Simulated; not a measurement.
# Au4S2Pr3, PBE: a self-consistent calculation at fixed positions

Program: an electronic-structure code (development build), plane waves with its own PAW datasets. The cell is a known structure type with other elements put in, then strained and with its atoms displaced. It was generated, and needn't be a real material.

## Input

Lengths are in Å, energies in eV and positions fractional. Keys for the starting density, mixing and convergence are left out.

```yaml
crystal:
  lattice:
    - [-0.006197, 4.328036, 0.071319]
    - [4.359842, -0.006197, 0.054617]
    - [2.043039, 1.986225, -10.220837]
  atoms:
    - { symbol: Au, position: [0.939791, 0.426256, 0.151688] }
    - { symbol: Au, position: [0.427103, 0.934526, 0.147987] }
    - { symbol: Au, position: [0.084497, 0.577271, 0.840602] }
    - { symbol: Au, position: [0.591654, 0.083218, 0.838903] }
    - { symbol: S, position: [0.195474, 0.187536, 0.623085] }
    - { symbol: S, position: [0.775187, 0.836238, 0.385608] }
    - { symbol: Pr, position: [0.98992, 0.007309, 0.006599] }
    - { symbol: Pr, position: [0.327707, 0.338681, 0.311951] }
    - { symbol: Pr, position: [0.659776, 0.663998, 0.670509] }
kpoints:
  mp_grid: { grid: [4, 4, 2], shift: [0.5, 0.5, 0.5] }
magnetization:
  spin_polarized: false
scf:
  occupations: { method: fermi_dirac }
  lower_state_search: "off"
hamiltonian:
  pseudopotentials: { kind: paw }
  xc: pbe
basis:
  ecutwfc: 420
```

## Result

- Free energy: -75207.6042 eV per cell, -8356.4005 eV per atom (its zero depends on the PAW datasets)
- Energy extrapolated to zero smearing: -75206.9971 eV per cell
- Valence electrons: 127
- k-points at the start of the run: 16
- Spin: not polarised

Electrons near each atom are the smooth valence density's integral over a sphere (radii in Å: Au 1.40, S 1.32, Pr 1.40). The spheres may overlap, only waves up to 11 Å⁻¹ are summed, and the values aren't ionic charges.

| Atom | Electrons |
|---|---|
| Au 1 | 18.22 |
| Au 2 | 18.21 |
| Au 3 | 18.08 |
| Au 4 | 18.09 |
| S 5 | 5.23 |
| S 6 | 5.24 |
| Pr 7 | 11.02 |
| Pr 8 | 10.61 |
| Pr 9 | 10.54 |

Long-wave Fourier components of the smooth valence density, as its integral over the cell times exp(-iG·r), in electrons:

| h k l | d, Å | Re | Im |
|---|---|---|---|
| 0 0 1 | 10.277 | 34.3 | 0.51 |
| 0 0 2 | 5.138 | -25.1 | -3.63 |
| 0 1 0 | 4.286 | 3.38 | -1.77 |
| 1 0 0 | 4.262 | 2.75 | -0.12 |
| 0 1 1 | 4.242 | 1.38 | -2.10 |
| 1 0 1 | 4.205 | 1.83 | -1.31 |
| 0 1 -1 | 3.721 | 15.3 | -0.86 |
| 1 0 -1 | 3.715 | 17.3 | -0.36 |
| 0 1 2 | 3.636 | 15.2 | 1.28 |
| 1 0 2 | 3.604 | 12.2 | 1.54 |
| 0 0 3 | 3.426 | -27.3 | -3.99 |
| 1 -1 0 | 3.076 | -25.0 | 3.73 |
| 1 1 1 | 3.065 | -24.8 | 4.07 |
| 1 0 -2 | 3.031 | 7.78 | 1.50 |

This state isn't known to be the ground state.
